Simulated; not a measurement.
# Cd3Cl8, PBE: a self-consistent calculation at fixed positions

Program: an electronic-structure code (development build), plane waves with its own PAW datasets. The cell is a crystal's, with a point defect. It was generated, and needn't be a real material.

## Input

Lengths are in Å, energies in eV and positions fractional. Keys for the starting density, mixing and convergence are left out.

```yaml
crystal:
  lattice:
    - [-4.575963, -1.550492, -3.182774]
    - [0.058894, 4.252939, -6.665251]
    - [2.371777, -5.452411, -3.283908]
  atoms:
    - { symbol: Cd, position: [0.051601, 0.459526, 0.029087] }
    - { symbol: Cd, position: [0.985119, 0.268032, 0.500995] }
    - { symbol: Cd, position: [0.974033, 0.787602, 0.523165] }
    - { symbol: Cl, position: [0.27712, 0.220322, 0.108562] }
    - { symbol: Cl, position: [0.300853, 0.643002, 0.100625] }
    - { symbol: Cl, position: [0.258447, 0.42764, 0.61854] }
    - { symbol: Cl, position: [0.24637, 0.919429, 0.601747] }
    - { symbol: Cl, position: [0.723469, 0.035595, 0.380784] }
    - { symbol: Cl, position: [0.75943, 0.562077, 0.408758] }
    - { symbol: Cl, position: [0.807988, 0.284408, 0.904708] }
    - { symbol: Cl, position: [0.783908, 0.818192, 0.816663] }
kpoints:
  mp_grid: { grid: [4, 3, 3], shift: [0.5, 0.5, 0.5] }
magnetization:
  spin_polarized: false
scf:
  occupations: { method: fermi_dirac }
  lower_state_search: "off"
hamiltonian:
  pseudopotentials: { kind: paw }
  xc: pbe
basis:
  ecutwfc: 420
```

## Result

- Free energy: -33403.7191 eV per cell, -3036.7017 eV per atom (its zero depends on the PAW datasets)
- Energy extrapolated to zero smearing: -33403.5372 eV per cell
- Valence electrons: 116
- k-points at the start of the run: 18
- Spin: not polarised

Electrons near each atom are the smooth valence density's integral over a sphere (radii in Å: Cd 1.40, Cl 1.28). The spheres may overlap, only waves up to 11 Å⁻¹ are summed, and the values aren't ionic charges.

| Atom | Electrons |
|---|---|
| Cd 1 | 18.98 |
| Cd 2 | 18.56 |
| Cd 3 | 19.19 |
| Cl 4 | 6.37 |
| Cl 5 | 6.11 |
| Cl 6 | 6.18 |
| Cl 7 | 6.18 |
| Cl 8 | 6.15 |
| Cl 9 | 6.22 |
| Cl 10 | 6.12 |
| Cl 11 | 6.40 |

Long-wave Fourier components of the smooth valence density, as its integral over the cell times exp(-iG·r), in electrons:

| h k l | d, Å | Re | Im |
|---|---|---|---|
| 0 1 0 | 7.476 | -16.9 | -5.42 |
| 0 0 1 | 6.620 | -19.9 | 1.35 |
| 1 0 0 | 5.355 | 50.1 | -1.37 |
| 1 1 0 | 5.233 | -17.7 | 4.21 |
| 0 1 -1 | 5.200 | -14.9 | -13.1 |
| 0 1 1 | 4.743 | -24.5 | -2.94 |
| 1 0 1 | 4.708 | -18.7 | -7.91 |
| 1 1 1 | 4.450 | -15.7 | 5.11 |
| 1 1 -1 | 3.830 | -11.4 | -1.43 |
| 1 -1 0 | 3.807 | -8.32 | 13.0 |
| 1 0 -1 | 3.772 | -13.5 | -13.5 |
| 0 2 0 | 3.738 | -14.7 | 19.3 |
| 1 2 0 | 3.677 | -14.4 | 12.9 |
| 1 -1 1 | 3.639 | -11.8 | 14.5 |

This state isn't known to be the ground state.
